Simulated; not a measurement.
# La2PdO4, PBE: a self-consistent calculation at fixed positions

Program: an electronic-structure code (development build), plane waves with its own PAW datasets. The cell matches entry 1000483 of the Crystallography Open Database, at 0.988 times its volume per atom.

## Input

Lengths are in Å, energies in eV and positions fractional. Keys for the starting density, mixing and convergence are left out.

```yaml
crystal:
  lattice:
    - [0.0, 4.038354, 0.0]
    - [4.038354, 0.0, 0.0]
    - [2.019177, 2.019177, -6.284097]
  atoms:
    - { symbol: La, position: [0.351, 0.351, 0.298] }
    - { symbol: La, position: [0.649, 0.649, 0.702] }
    - { symbol: Pd, position: [0.0, 0.0, 0.0] }
    - { symbol: O, position: [0.5, 0.0, 0.0] }
    - { symbol: O, position: [0.0, 0.5, 0.0] }
    - { symbol: O, position: [0.75, 0.25, 0.5] }
    - { symbol: O, position: [0.25, 0.75, 0.5] }
kpoints:
  mp_grid: { grid: [5, 5, 3], shift: [0.0, 0.0, 0.5] }
magnetization:
  spin_polarized: false
scf:
  occupations: { method: fermi_dirac }
  lower_state_search: "off"
hamiltonian:
  pseudopotentials: { kind: paw }
  xc: pbe
basis:
  ecutwfc: 420
```

## Result

- Free energy: -21750.7979 eV per cell, -3107.2568 eV per atom (its zero depends on the PAW datasets)
- Energy extrapolated to zero smearing: -21750.7567 eV per cell
- Valence electrons: 64
- k-points at the start of the run: 24
- Spin: not polarised

Electrons near each atom are the smooth valence density's integral over a sphere (radii in Å: La 1.40, Pd 1.40, O 0.95). The spheres may overlap, only waves up to 11 Å⁻¹ are summed, and the values aren't ionic charges.

| Atom | Electrons |
|---|---|
| La 1 | 8.29 |
| La 2 | 8.29 |
| Pd 3 | 17.60 |
| O 4 | 5.67 |
| O 5 | 5.67 |
| O 6 | 5.70 |
| O 7 | 5.70 |

Long-wave Fourier components of the smooth valence density, as its integral over the cell times exp(-iG·r), in electrons:

| h k l | d, Å | Re | Im |
|---|---|---|---|
| 0 0 1 | 6.284 | 10.9 | 0.00 |
| 0 1 0 | 3.845 | 6.71 | 0.00 |
| 0 1 1 | 3.845 | 6.71 | 0.00 |
| 1 0 0 | 3.845 | 6.71 | 0.00 |
| 1 0 1 | 3.845 | 6.71 | 0.00 |
| 0 0 2 | 3.142 | 23.3 | 0.00 |
| 0 1 2 | 2.908 | 18.5 | 0.00 |
| 0 1 -1 | 2.908 | 18.5 | 0.00 |
| 1 0 2 | 2.908 | 18.5 | 0.00 |
| 1 0 -1 | 2.908 | 18.5 | 0.00 |
| 1 1 1 | 2.856 | 1.06 | 0.00 |
| 1 -1 0 | 2.856 | 1.06 | 0.00 |
| 1 1 0 | 2.600 | 8.57 | 0.00 |
| 1 1 2 | 2.600 | 8.57 | 0.00 |

This state isn't known to be the ground state.
